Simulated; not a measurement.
# O2S2Sm2Cu2, PBE: a self-consistent calculation at fixed positions

Program: an electronic-structure code (development build), plane waves with its own PAW datasets. The cell is a known structure type with other elements put in, then strained and with its atoms displaced. It was generated, and needn't be a real material.

## Input

Lengths are in Å, energies in eV and positions fractional. Keys for the starting density, mixing and convergence are left out.

```yaml
crystal:
  lattice:
    - [3.866424, -0.015313, 0.06422]
    - [-0.015313, 4.100241, -0.067116]
    - [0.137498, -0.1437, 8.220341]
  atoms:
    - { symbol: O, position: [0.736253, 0.287422, 0.968487] }
    - { symbol: O, position: [0.271174, 0.792182, 0.999579] }
    - { symbol: S, position: [0.22346, 0.216622, 0.673732] }
    - { symbol: S, position: [0.795889, 0.753266, 0.31922] }
    - { symbol: Sm, position: [0.252505, 0.287345, 0.164625] }
    - { symbol: Sm, position: [0.739443, 0.809744, 0.848046] }
    - { symbol: Cu, position: [0.733221, 0.265217, 0.514555] }
    - { symbol: Cu, position: [0.269991, 0.757504, 0.482982] }
kpoints:
  mp_grid: { grid: [5, 5, 3], shift: [0.5, 0.0, 0.0] }
magnetization:
  spin_polarized: false
scf:
  occupations: { method: fermi_dirac }
  lower_state_search: "off"
hamiltonian:
  pseudopotentials: { kind: paw }
  xc: pbe
basis:
  ecutwfc: 420
```

## Result

- Free energy: -32678.7479 eV per cell, -4084.8435 eV per atom (its zero depends on the PAW datasets)
- Energy extrapolated to zero smearing: -32677.9888 eV per cell
- Valence electrons: 94
- k-points at the start of the run: 38
- Spin: not polarised

Electrons near each atom are the smooth valence density's integral over a sphere (radii in Å: O 0.95, S 1.32, Sm 1.40, Cu 1.40). The spheres may overlap, only waves up to 11 Å⁻¹ are summed, and the values aren't ionic charges.

| Atom | Electrons |
|---|---|
| O 1 | 5.65 |
| O 2 | 5.65 |
| S 3 | 5.40 |
| S 4 | 5.42 |
| Sm 5 | 13.64 |
| Sm 6 | 13.83 |
| Cu 7 | 18.55 |
| Cu 8 | 18.59 |

Long-wave Fourier components of the smooth valence density, as its integral over the cell times exp(-iG·r), in electrons:

| h k l | d, Å | Re | Im |
|---|---|---|---|
| 0 0 1 | 8.213 | -13.7 | 0.18 |
| 0 0 2 | 4.107 | 28.3 | 3.07 |
| 0 1 0 | 4.098 | 1.74 | -0.37 |
| 1 0 0 | 3.865 | -4.01 | -0.08 |
| 0 1 -1 | 3.717 | 7.63 | -4.81 |
| 0 1 1 | 3.619 | -4.51 | 5.80 |
| 1 0 1 | 3.542 | -13.5 | -0.12 |
| 1 0 -1 | 3.453 | 16.1 | 1.48 |
| 0 1 -2 | 2.951 | 21.9 | -2.91 |
| 1 0 2 | 2.862 | -19.4 | 0.42 |
| 0 1 2 | 2.853 | -22.9 | 5.48 |
| 1 -1 0 | 2.821 | -16.5 | 0.83 |
| 1 1 0 | 2.802 | 16.4 | -0.29 |
| 1 0 -2 | 2.769 | 9.55 | 1.31 |

This state isn't known to be the ground state.
